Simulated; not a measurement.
# Li4Co2In2S8, PBE +U: a self-consistent calculation at fixed positions

Program: an electronic-structure code (development build), plane waves with its own PAW datasets. The cell is a known structure type with other elements put in, then strained and with its atoms displaced. It was generated, and needn't be a real material.

## Input

Lengths are in Å, energies in eV and positions fractional. Keys for the starting density, mixing and convergence are left out.

```yaml
crystal:
  lattice:
    - [6.226363, -0.072375, 0.045369]
    - [-0.076656, 6.523681, 0.013958]
    - [0.058423, 0.016478, 7.825113]
  atoms:
    - { symbol: Li, position: [0.279574, 0.153204, 0.458603] }
    - { symbol: Li, position: [0.792744, 0.8613, 0.953944] }
    - { symbol: Li, position: [0.291714, 0.657684, 0.209084] }
    - { symbol: Li, position: [0.80509, 0.328507, 0.687217] }
    - { symbol: Co, position: [0.789144, 0.32576, 0.199936], spin: 3.0 }
    - { symbol: Co, position: [0.30701, 0.649938, 0.708864], spin: 3.0 }
    - { symbol: In, position: [0.307076, 0.186447, 0.947887] }
    - { symbol: In, position: [0.792321, 0.828672, 0.455173] }
    - { symbol: S, position: [0.428372, 0.318975, 0.198525] }
    - { symbol: S, position: [0.914943, 0.67846, 0.699766] }
    - { symbol: S, position: [0.911148, 0.193635, 0.955854] }
    - { symbol: S, position: [0.405138, 0.821999, 0.451945] }
    - { symbol: S, position: [0.406652, 0.815572, 0.946716] }
    - { symbol: S, position: [0.929339, 0.153776, 0.443313] }
    - { symbol: S, position: [0.409074, 0.322848, 0.717741] }
    - { symbol: S, position: [0.924628, 0.660068, 0.196094] }
kpoints:
  mp_grid: { grid: [3, 3, 3], shift: [0.0, 0.5, 0.5] }
magnetization:
  spin_polarized: true
scf:
  occupations: { method: fermi_dirac }
hamiltonian:
  pseudopotentials: { kind: paw }
  xc: pbe
  hubbard:
    sites: [{ species: Co, l: d, u_eff: 6.18 }]
    projectors: all-electron-ortho-atomic
basis:
  ecutwfc: 420
```

## Result

- Free energy: -29487.8846 eV per cell, -1842.9928 eV per atom (its zero depends on the PAW datasets)
- Energy extrapolated to zero smearing: -29487.7660 eV per cell
- Valence electrons: 120
- k-points at the start of the run: 14
- Spin: collinear
- Total spin moment of the cell: about 4.1 μB

Electrons near each atom are the smooth valence density's integral over a sphere (radii in Å: Li 1.40, Co 1.39, In 1.40, S 1.32). The spheres may overlap, only waves up to 11 Å⁻¹ are summed, and the values aren't ionic charges. The spin moments are the program's own, from other spheres that don't overlap.

| Atom | Electrons | Spin moment, μB |
|---|---|---|
| Li 1 | 3.13 | 0.00 |
| Li 2 | 2.97 | -0.01 |
| Li 3 | 3.13 | 0.00 |
| Li 4 | 2.98 | 0.00 |
| Co 5 | 16.46 | 2.44 |
| Co 6 | 16.37 | 2.48 |
| In 7 | 11.98 | 0.00 |
| In 8 | 11.83 | 0.00 |
| S 9 | 5.49 | -0.09 |
| S 10 | 5.41 | -0.12 |
| S 11 | 5.43 | -0.10 |
| S 12 | 5.40 | -0.09 |
| S 13 | 5.37 | -0.12 |
| S 14 | 5.50 | -0.07 |
| S 15 | 5.68 | -0.05 |
| S 16 | 5.36 | -0.13 |

Long-wave Fourier components of the smooth valence density, as its integral over the cell times exp(-iG·r), in electrons:

| h k l | d, Å | Re | Im |
|---|---|---|---|
| 0 0 1 | 7.824 | 1.15 | 0.68 |
| 0 1 0 | 6.522 | -6.57 | -1.97 |
| 1 0 0 | 6.225 | -1.70 | -0.11 |
| 0 1 1 | 5.021 | -18.3 | -22.9 |
| 0 1 -1 | 4.999 | 14.2 | -19.0 |
| 1 0 1 | 4.907 | 24.2 | -16.3 |
| 1 0 -1 | 4.836 | -31.0 | 2.12 |
| 1 -1 0 | 4.557 | -6.03 | 4.38 |
| 1 1 0 | 4.451 | 8.90 | 0.42 |
| 1 -1 1 | 3.951 | -15.3 | -4.03 |
| 1 -1 -1 | 3.924 | 5.88 | -14.5 |
| 0 0 2 | 3.912 | -8.46 | -4.37 |
| 1 1 1 | 3.892 | -11.1 | -5.92 |
| 1 1 -1 | 3.846 | 7.38 | -7.60 |

This state isn't known to be the ground state.
